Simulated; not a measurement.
# TeAg2Fe3S6, r2SCAN: a self-consistent calculation at fixed positions

Program: an electronic-structure code (development build), plane waves with its own PAW datasets. The cell is a known structure type with other elements put in, at an estimated volume. It was generated, and needn't be a real material.

## Input

Lengths are in Å, energies in eV and positions fractional. Keys for the starting density, mixing and convergence are left out.

```yaml
crystal:
  lattice:
    - [2.76840493, 4.79501734, 0.0]
    - [-2.76840493, 4.79501734, 0.0]
    - [0.0, 0.0, 8.02785919]
  atoms:
    - { symbol: Te, position: [0.0, 0.0, 0.0] }
    - { symbol: Ag, position: [0.3333, 0.3334, 0.0] }
    - { symbol: Ag, position: [0.6667, 0.6666, 0.0] }
    - { symbol: Fe, position: [0.3409, 0.6591, 0.5] }
    - { symbol: Fe, position: [0.6591, 0.0, 0.5] }
    - { symbol: Fe, position: [0.0, 0.3409, 0.5] }
    - { symbol: S, position: [0.6667, 0.6666, 0.3153] }
    - { symbol: S, position: [0.6666, 0.6667, 0.6847] }
    - { symbol: S, position: [0.3333, 0.3334, 0.3153] }
    - { symbol: S, position: [0.3333, 0.3333, 0.6847] }
    - { symbol: S, position: [0.0, 0.0, 0.3254] }
    - { symbol: S, position: [0.0, 0.0, 0.6746] }
kpoints:
  mp_grid: { grid: [4, 4, 3], shift: [0.0, 0.0, 0.0] }
magnetization:
  spin_polarized: false
scf:
  occupations: { method: fermi_dirac }
  lower_state_search: "off"
hamiltonian:
  pseudopotentials: { kind: paw }
  xc: r2scan
basis:
  ecutwfc: 500
```

## Result

- Free energy: -41095.6670 eV per cell, -3424.6389 eV per atom (its zero depends on the PAW datasets)
- Energy extrapolated to zero smearing: -41095.4971 eV per cell
- Valence electrons: 138
- k-points at the start of the run: 17
- Spin: not polarised

Electrons near each atom are the smooth valence density's integral over a sphere (radii in Å: Te 1.40, Ag 1.40, Fe 1.40, S 1.32). The spheres may overlap, only waves up to 11 Å⁻¹ are summed, and the values aren't ionic charges.

| Atom | Electrons |
|---|---|
| Te 1 | 14.03 |
| Ag 2 | 17.97 |
| Ag 3 | 17.97 |
| Fe 4 | 15.95 |
| Fe 5 | 15.95 |
| Fe 6 | 15.95 |
| S 7 | 5.37 |
| S 8 | 5.37 |
| S 9 | 5.37 |
| S 10 | 5.37 |
| S 11 | 5.38 |
| S 12 | 5.38 |

Long-wave Fourier components of the smooth valence density, as its integral over the cell times exp(-iG·r), in electrons:

| h k l | d, Å | Re | Im |
|---|---|---|---|
| 0 0 1 | 8.028 | -8.58 | 0.00 |
| 0 1 0 | 4.795 | -4.55 | 0.00 |
| 1 1 0 | 4.795 | -4.53 | 0.00 |
| 1 0 0 | 4.795 | -4.53 | 0.00 |
| 0 1 1 | 4.117 | -2.77 | 0.00 |
| 0 1 -1 | 4.117 | -2.77 | 0.00 |
| 1 0 1 | 4.117 | -2.75 | 0.00 |
| 1 0 -1 | 4.117 | -2.75 | 0.00 |
| 1 1 1 | 4.117 | -2.75 | 0.00 |
| 1 1 -1 | 4.117 | -2.75 | 0.00 |
| 0 0 2 | 4.014 | 66.0 | 0.00 |
| 0 1 2 | 3.078 | -3.67 | 0.00 |
| 0 1 -2 | 3.078 | -3.67 | 0.00 |
| 1 0 2 | 3.078 | -3.65 | 0.00 |

This state isn't known to be the ground state.
